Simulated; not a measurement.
# Yb4In2Ge4, r2SCAN: a self-consistent calculation at fixed positions

Program: an electronic-structure code (development build), plane waves with its own PAW datasets. The cell is strained, with displaced atoms. It was generated, and needn't be a real material.

## Input

Lengths are in Å, energies in eV and positions fractional. Keys for the starting density, mixing and convergence are left out.

```yaml
crystal:
  lattice:
    - [7.088158, 0.006766, 0.009556]
    - [0.006766, 7.126912, -0.017494]
    - [0.005712, -0.010456, 4.252063]
  atoms:
    - { symbol: Yb, position: [0.170511, 0.680276, 0.504767] }
    - { symbol: Yb, position: [0.322869, 0.182326, 0.507165] }
    - { symbol: Yb, position: [0.826455, 0.323537, 0.502389] }
    - { symbol: Yb, position: [0.677454, 0.826908, 0.498139] }
    - { symbol: In, position: [0.001931, 0.003361, 0.004685] }
    - { symbol: In, position: [0.499442, 0.494313, 0.010793] }
    - { symbol: Ge, position: [0.379943, 0.872405, 0.995498] }
    - { symbol: Ge, position: [0.122051, 0.380096, 0.002255] }
    - { symbol: Ge, position: [0.625754, 0.118317, 0.004888] }
    - { symbol: Ge, position: [0.875282, 0.618203, 0.996738] }
kpoints:
  mp_grid: { grid: [3, 3, 4], shift: [0.0, 0.0, 0.5] }
magnetization:
  spin_polarized: false
scf:
  occupations: { method: fermi_dirac }
  lower_state_search: standard
hamiltonian:
  pseudopotentials: { kind: paw }
  xc: r2scan
basis:
  ecutwfc: 500
```

## Result

- Free energy: -83665.9390 eV per cell, -8366.5939 eV per atom (its zero depends on the PAW datasets)
- Energy extrapolated to zero smearing: -83665.7557 eV per cell
- Valence electrons: 178
- k-points at the start of the run: 18
- Spin: not polarised

Electrons near each atom are the smooth valence density's integral over a sphere (radii in Å: Yb 1.40, In 1.40, Ge 1.40). The spheres may overlap, only waves up to 11 Å⁻¹ are summed, and the values aren't ionic charges.

| Atom | Electrons |
|---|---|
| Yb 1 | 22.11 |
| Yb 2 | 22.11 |
| Yb 3 | 22.11 |
| Yb 4 | 22.10 |
| In 5 | 11.49 |
| In 6 | 11.50 |
| Ge 7 | 13.19 |
| Ge 8 | 13.24 |
| Ge 9 | 13.21 |
| Ge 10 | 13.21 |

Long-wave Fourier components of the smooth valence density, as its integral over the cell times exp(-iG·r), in electrons:

| h k l | d, Å | Re | Im |
|---|---|---|---|
| 0 1 0 | 7.127 | -0.28 | -0.55 |
| 1 0 0 | 7.088 | 1.25 | 0.53 |
| 1 1 0 | 5.030 | -20.7 | 0.90 |
| 1 -1 0 | 5.021 | -20.2 | 0.71 |
| 0 0 1 | 4.252 | -12.7 | 0.63 |
| 0 1 -1 | 3.659 | -0.45 | -0.01 |
| 1 0 1 | 3.651 | 0.25 | 0.58 |
| 0 1 1 | 3.644 | -0.52 | 0.27 |
| 1 0 -1 | 3.642 | -2.44 | -0.45 |
| 0 2 0 | 3.563 | -25.0 | 2.14 |
| 2 0 0 | 3.544 | -23.6 | -0.50 |
| 1 -1 1 | 3.253 | 9.33 | -0.27 |
| 1 1 -1 | 3.250 | 8.99 | -0.25 |
| 1 1 1 | 3.245 | 9.77 | -2.18 |

This state isn't known to be the ground state.
